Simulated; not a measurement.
# KNH3Cl2, PBE: a self-consistent calculation at fixed positions

Program: an electronic-structure code (development build), plane waves with its own PAW datasets. The system is an isolated atom, molecule or cluster in a periodic box.

## Input

Lengths are in Å, energies in eV and positions fractional. Keys for the starting density, mixing and convergence are left out.

```yaml
crystal:
  lattice:
    - [15.092803, 0.0, 0.0]
    - [0.0, 15.092803, 0.0]
    - [0.0, 0.0, 15.092803]
  atoms:
    - { symbol: K, position: [0.5, 0.5, 0.5] }
    - { symbol: "N", position: [0.654831403, 0.5, 0.563607343] }
    - { symbol: H, position: [0.653376585, 0.5, 0.631173562] }
    - { symbol: H, position: [0.689315467, 0.445396518, 0.543692036] }
    - { symbol: H, position: [0.689315467, 0.554603482, 0.543692036] }
    - { symbol: Cl, position: [0.410680087, 0.654706628, 0.573388244] }
    - { symbol: Cl, position: [0.410680087, 0.345293372, 0.573388244] }
kpoints:
  mp_grid: { grid: [1, 1, 1], shift: [0.0, 0.0, 0.0] }
magnetization:
  spin_polarized: false
scf:
  occupations: { method: fermi_dirac }
  lower_state_search: "off"
hamiltonian:
  pseudopotentials: { kind: paw }
  xc: pbe
basis:
  ecutwfc: 420
```

## Result

- Free energy: -4131.4612 eV per cell, -590.2087 eV per atom (its zero depends on the PAW datasets)
- Energy extrapolated to zero smearing: -4131.2956 eV per cell
- Valence electrons: 31
- k-points at the start of the run: 1
- Spin: not polarised

Electrons near each atom are the smooth valence density's integral over a sphere (radii in Å: K 1.40, N 1.02, H 0.66, Cl 1.28). The spheres may overlap, only waves up to 11 Å⁻¹ are summed, and the values aren't ionic charges.

| Atom | Electrons |
|---|---|
| K 1 | 7.87 |
| N 2 | 5.47 |
| H 3 | 0.95 |
| H 4 | 0.95 |
| H 5 | 0.95 |
| Cl 6 | 6.02 |
| Cl 7 | 6.02 |

Long-wave Fourier components of the smooth valence density, as its integral over the cell times exp(-iG·r), in electrons:

| h k l | d, Å | Re | Im |
|---|---|---|---|
| 0 0 1 | 15.093 | -28.0 | 9.48 |
| 0 1 0 | 15.093 | -23.9 | 0.00 |
| 1 0 0 | 15.093 | -24.4 | -1.05 |
| 0 1 1 | 10.672 | 21.8 | -6.52 |
| 0 1 -1 | 10.672 | 21.8 | 6.52 |
| 1 0 1 | 10.672 | 22.9 | -6.11 |
| 1 0 -1 | 10.672 | 21.4 | 7.63 |
| 1 1 0 | 10.672 | 18.6 | -2.20 |
| 1 -1 0 | 10.672 | 18.6 | -2.20 |
| 1 1 1 | 8.714 | -16.4 | 6.53 |
| 1 1 -1 | 8.714 | -17.8 | -2.42 |
| 1 -1 1 | 8.714 | -16.4 | 6.53 |
| 1 -1 -1 | 8.714 | -17.8 | -2.42 |
| 0 0 2 | 7.546 | 20.4 | -15.6 |

This state isn't known to be the ground state.
